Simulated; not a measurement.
# Rh4Ce4Ge4, BLYP +U: a self-consistent calculation at fixed positions

Program: an electronic-structure code (development build), plane waves with its own PAW datasets. The cell is strained, with displaced atoms. It was generated, and needn't be a real material.

## Input

Lengths are in Å, energies in eV and positions fractional. Keys for the starting density, mixing and convergence are left out.

```yaml
crystal:
  lattice:
    - [7.435271, -0.000481, 0.077472]
    - [-0.000289, 4.498525, -0.011833]
    - [0.07426, -0.018863, 7.134251]
  symmetry: { detect: false, time_reversal: true }
  atoms:
    - { symbol: Rh, position: [0.637414, 0.233619, 0.429037] }
    - { symbol: Rh, position: [0.860202, 0.737925, 0.935019] }
    - { symbol: Rh, position: [0.124067, 0.25979, 0.0715] }
    - { symbol: Rh, position: [0.349657, 0.770819, 0.57116] }
    - { symbol: Ce, position: [0.990263, 0.245926, 0.684906] }
    - { symbol: Ce, position: [0.514974, 0.758484, 0.169574] }
    - { symbol: Ce, position: [0.469973, 0.237556, 0.816686] }
    - { symbol: Ce, position: [0.023395, 0.747578, 0.335945] }
    - { symbol: Ge, position: [0.292031, 0.24416, 0.377054] }
    - { symbol: Ge, position: [0.181038, 0.756725, 0.880418] }
    - { symbol: Ge, position: [0.802139, 0.228902, 0.109851] }
    - { symbol: Ge, position: [0.700959, 0.74595, 0.610904] }
kpoints:
  mp_grid: { grid: [3, 4, 3], shift: [0.0, 0.5, 0.5] }
magnetization:
  spin_polarized: false
scf:
  occupations: { method: fermi_dirac }
hamiltonian:
  pseudopotentials: { kind: paw }
  xc: blyp
  hubbard:
    projectors: all-electron-ortho-atomic
    sites: [{ species: Ce, l: f, u_eff: 4.37 }]
basis:
  ecutwfc: 420
```

## Result

- Free energy: -69270.0481 eV per cell, -5772.5040 eV per atom (its zero depends on the PAW datasets)
- Energy extrapolated to zero smearing: -69269.7715 eV per cell
- Valence electrons: 172
- k-points at the start of the run: 18
- Spin: not polarised

Electrons near each atom are the smooth valence density's integral over a sphere (radii in Å: Rh 1.40, Ce 1.40, Ge 1.40). The spheres may overlap, only waves up to 11 Å⁻¹ are summed, and the values aren't ionic charges.

| Atom | Electrons |
|---|---|
| Rh 1 | 16.34 |
| Rh 2 | 16.43 |
| Rh 3 | 16.44 |
| Rh 4 | 16.39 |
| Ce 5 | 9.45 |
| Ce 6 | 9.39 |
| Ce 7 | 9.40 |
| Ce 8 | 9.42 |
| Ge 9 | 13.21 |
| Ge 10 | 13.31 |
| Ge 11 | 13.26 |
| Ge 12 | 13.13 |

Eigenvalues of the Hubbard occupation matrices (for one spin):

- Ce 5 4f: 0.01 0.01 0.01 0.02 0.02 0.02 0.37
- Ce 6 4f: 0.01 0.01 0.01 0.01 0.02 0.02 0.39
- Ce 7 4f: 0.01 0.01 0.01 0.02 0.02 0.02 0.39
- Ce 8 4f: 0.01 0.01 0.01 0.02 0.02 0.02 0.36

Long-wave Fourier components of the smooth valence density, as its integral over the cell times exp(-iG·r), in electrons:

| h k l | d, Å | Re | Im |
|---|---|---|---|
| 1 0 0 | 7.434 | 4.21 | -1.19 |
| 0 0 1 | 7.133 | 0.23 | 0.28 |
| 1 0 1 | 5.201 | 31.5 | 3.00 |
| 1 0 -1 | 5.094 | 29.8 | 1.42 |
| 0 1 0 | 4.498 | 4.58 | 0.06 |
| 1 -1 0 | 3.849 | -3.04 | -0.66 |
| 1 1 0 | 3.849 | -3.27 | 0.08 |
| 0 1 -1 | 3.814 | 25.3 | -0.35 |
| 0 1 1 | 3.796 | -30.4 | -1.46 |
| 2 0 0 | 3.717 | -18.1 | -3.10 |
| 0 0 2 | 3.567 | 22.2 | -0.02 |
| 1 -1 1 | 3.409 | 9.41 | 2.34 |
| 1 1 1 | 3.396 | -2.84 | 0.17 |
| 1 1 -1 | 3.378 | -4.84 | -0.31 |

This state isn't known to be the ground state.
